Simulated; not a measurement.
# Eu2Se7K2P2, a composed functional: a self-consistent calculation at fixed positions

Program: an electronic-structure code (development build), plane waves with its own PAW datasets. The cell is a crystal's, with a point defect. It was generated, and needn't be a real material.

## Input

Lengths are in Å, energies in eV and positions fractional. Keys for the starting density, mixing and convergence are left out.

```yaml
crystal:
  lattice:
    - [6.787225, 0.012107, -0.015901]
    - [0.012293, 6.89439, 0.013505]
    - [-2.742167, 0.011883, 8.541583]
  atoms:
    - { symbol: Eu, position: [0.727135, 0.238672, 0.538182] }
    - { symbol: Eu, position: [0.257228, 0.735987, 0.458959] }
    - { symbol: Se, position: [0.102788, 0.246555, 0.859547] }
    - { symbol: Se, position: [0.901824, 0.735026, 0.15707] }
    - { symbol: Se, position: [0.119332, 0.245318, 0.444224] }
    - { symbol: Se, position: [0.491813, 0.007442, 0.268076] }
    - { symbol: Se, position: [0.493774, 0.501378, 0.742221] }
    - { symbol: Se, position: [0.498247, 0.013776, 0.742487] }
    - { symbol: Se, position: [0.47547, 0.486172, 0.249492] }
    - { symbol: K, position: [0.771138, 0.26138, 0.072805] }
    - { symbol: K, position: [0.241832, 0.749595, 0.937981] }
    - { symbol: P, position: [0.285778, 0.259176, 0.694225] }
    - { symbol: P, position: [0.698836, 0.764608, 0.312617] }
kpoints:
  mp_grid: { grid: [3, 3, 2], shift: [0.5, 0.0, 0.0] }
magnetization:
  spin_polarized: false
scf:
  occupations: { method: fermi_dirac }
  lower_state_search: standard
hamiltonian:
  pseudopotentials: { kind: paw }
  xc: { exchange: r2scan, correlation: pbesol }
basis:
  ecutwfc: 500
```

## Result

- Free energy: -60585.4074 eV per cell, -4660.4160 eV per atom (its zero depends on the PAW datasets)
- Energy extrapolated to zero smearing: -60585.2430 eV per cell
- Valence electrons: 174
- k-points at the start of the run: 10
- Spin: not polarised

Electrons near each atom are the smooth valence density's integral over a sphere (radii in Å: Eu 1.40, Se 1.40, K 1.40, P 1.39). The spheres may overlap, only waves up to 11 Å⁻¹ are summed, and the values aren't ionic charges.

| Atom | Electrons |
|---|---|
| Eu 1 | 14.68 |
| Eu 2 | 14.66 |
| Se 3 | 15.14 |
| Se 4 | 15.15 |
| Se 5 | 15.21 |
| Se 6 | 15.29 |
| Se 7 | 15.28 |
| Se 8 | 15.24 |
| Se 9 | 15.07 |
| K 10 | 7.81 |
| K 11 | 7.82 |
| P 12 | 5.27 |
| P 13 | 4.75 |

Long-wave Fourier components of the smooth valence density, as its integral over the cell times exp(-iG·r), in electrons:

| h k l | d, Å | Re | Im |
|---|---|---|---|
| 0 0 1 | 8.535 | -17.6 | -6.94 |
| 0 1 0 | 6.894 | -1.36 | -17.9 |
| 1 0 0 | 6.457 | -27.5 | -14.2 |
| 1 0 -1 | 6.139 | -2.53 | 13.2 |
| 0 1 1 | 5.373 | 21.6 | 13.8 |
| 0 1 -1 | 5.353 | -27.2 | 10.7 |
| 1 1 0 | 4.724 | 6.76 | -3.82 |
| 1 -1 0 | 4.702 | -8.39 | 9.03 |
| 1 1 -1 | 4.588 | -22.8 | 0.07 |
| 1 -1 -1 | 4.581 | 23.8 | -7.79 |
| 1 0 1 | 4.523 | 22.6 | 2.67 |
| 0 0 2 | 4.268 | -23.6 | 9.79 |
| 1 0 -2 | 4.205 | 14.5 | -11.4 |
| 1 1 1 | 3.791 | 2.64 | 7.62 |

This state isn't known to be the ground state.
